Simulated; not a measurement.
# Ru2AlNb, r2SCAN: a self-consistent calculation at fixed positions

Program: an electronic-structure code (development build), plane waves with its own PAW datasets. The cell is strained, with displaced atoms. It was generated, and needn't be a real material.

## Input

Lengths are in Å, energies in eV and positions fractional. Keys for the starting density, mixing and convergence are left out.

```yaml
crystal:
  lattice:
    - [0.207202, 3.037306, 3.068391]
    - [3.327899, 0.058018, 3.217575]
    - [3.34522, 3.203812, 0.040696]
  atoms:
    - { symbol: Ru, position: [0.239078, 0.256558, 0.25513] }
    - { symbol: Ru, position: [0.790345, 0.753388, 0.704345] }
    - { symbol: Al, position: [0.017943, 0.010498, 0.987558] }
    - { symbol: Nb, position: [0.516039, 0.49495, 0.491064] }
kpoints:
  mp_grid: { grid: [5, 5, 5], shift: [0.0, 0.0, 0.5] }
magnetization:
  spin_polarized: false
scf:
  occupations: { method: cold, width: 0.0326 }
  lower_state_search: "off"
hamiltonian:
  pseudopotentials: { kind: paw }
  xc: r2scan
basis:
  ecutwfc: 500
```

## Result

- Free energy: -16887.7293 eV per cell, -4221.9323 eV per atom (its zero depends on the PAW datasets)
- Energy extrapolated to zero smearing: -16887.7293 eV per cell
- Valence electrons: 48
- k-points at the start of the run: 63
- Spin: not polarised

Electrons near each atom are the smooth valence density's integral over a sphere (radii in Å: Ru 1.40, Al 1.40, Nb 1.40). The spheres may overlap, only waves up to 11 Å⁻¹ are summed, and the values aren't ionic charges.

| Atom | Electrons |
|---|---|
| Ru 1 | 15.28 |
| Ru 2 | 15.29 |
| Al 3 | 2.31 |
| Nb 4 | 11.44 |

Long-wave Fourier components of the smooth valence density, as the integral over the cell of the density times exp(-iG·r), in electrons:

| h k l | d, Å | Re | Im |
|---|---|---|---|
| 1 1 1 | 3.744 | -7.07 | 0.00 |
| 0 0 1 | 3.688 | -10.8 | -0.84 |
| 0 1 0 | 3.659 | -7.39 | -0.32 |
| 1 0 0 | 3.434 | -3.35 | 0.36 |
| 0 1 1 | 3.222 | -12.3 | -1.31 |
| 1 1 0 | 3.117 | -12.1 | 1.85 |
| 1 0 1 | 3.084 | -12.3 | -1.04 |
| 1 1 2 | 2.313 | 18.8 | 2.06 |
| 1 2 1 | 2.313 | 19.1 | -0.31 |
| 0 1 -1 | 2.235 | 17.8 | -2.24 |
| 1 0 -1 | 2.174 | 16.2 | -3.35 |
| 2 1 1 | 2.152 | 16.7 | -1.58 |
| 1 -1 0 | 2.151 | 16.7 | -1.32 |
| 1 2 2 | 1.998 | -5.85 | -0.47 |

This state isn't known to be the ground state.
